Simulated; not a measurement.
# CrO3Y, LDA: a self-consistent calculation at fixed positions

Program: an electronic-structure code (development build), plane waves with its own PAW datasets. The cell is a known structure type with other elements put in, then strained and with its atoms displaced. It was generated, and needn't be a real material.

## Input

Lengths are in Å, energies in eV and positions fractional. Keys for the starting density, mixing and convergence are left out.

```yaml
crystal:
  lattice:
    - [4.042901, 0.095329, 0.049718]
    - [0.095329, 3.786081, -0.085474]
    - [0.049718, -0.085474, 3.897694]
  atoms:
    - { symbol: Cr, position: [0.518416, 0.498499, 0.48782] }
    - { symbol: O, position: [0.510526, 0.527757, 0.00759] }
    - { symbol: O, position: [0.017054, 0.488365, 0.510589] }
    - { symbol: O, position: [0.505455, 0.022901, 0.516563] }
    - { symbol: "Y", position: [0.99804, 0.967617, 0.993101] }
kpoints:
  mp_grid: { grid: [5, 5, 5], shift: [0.5, 0.0, 0.0] }
magnetization:
  spin_polarized: false
scf:
  occupations: { method: fermi_dirac }
  lower_state_search: "off"
hamiltonian:
  pseudopotentials: { kind: paw }
  xc: lda
basis:
  ecutwfc: 420
```

## Result

- Free energy: -8738.5573 eV per cell, -1747.7115 eV per atom (its zero depends on the PAW datasets)
- Energy extrapolated to zero smearing: -8738.4890 eV per cell
- Valence electrons: 43
- k-points at the start of the run: 63
- Spin: not polarised

Electrons near each atom are the smooth valence density's integral over a sphere (radii in Å: Cr 1.40, O 0.95, Y 1.40). The spheres may overlap, only waves up to 11 Å⁻¹ are summed, and the values aren't ionic charges.

| Atom | Electrons |
|---|---|
| Cr 1 | 14.57 |
| O 2 | 5.66 |
| O 3 | 5.62 |
| O 4 | 5.68 |
| Y 5 | 8.60 |

Long-wave Fourier components of the smooth valence density, as its integral over the cell times exp(-iG·r), in electrons:

| h k l | d, Å | Re | Im |
|---|---|---|---|
| 1 0 0 | 4.038 | -9.17 | 1.32 |
| 0 0 1 | 3.894 | -9.15 | 0.10 |
| 0 1 0 | 3.780 | -9.26 | 1.02 |
| 1 0 1 | 2.841 | 9.54 | 0.58 |
| 1 1 0 | 2.830 | 9.27 | -0.01 |
| 0 1 -1 | 2.776 | 9.24 | 1.47 |
| 1 0 -1 | 2.766 | 9.08 | -1.30 |
| 1 -1 0 | 2.694 | 8.93 | -1.21 |
| 0 1 1 | 2.653 | 8.94 | 3.79 |
| 1 1 -1 | 2.306 | 6.79 | 1.19 |
| 1 1 1 | 2.273 | 6.21 | -1.21 |
| 1 -1 1 | 2.269 | 6.47 | -0.78 |
| 1 -1 -1 | 2.165 | 6.01 | 1.54 |
| 2 0 0 | 2.019 | 18.3 | -2.70 |

This state isn't known to be the ground state.
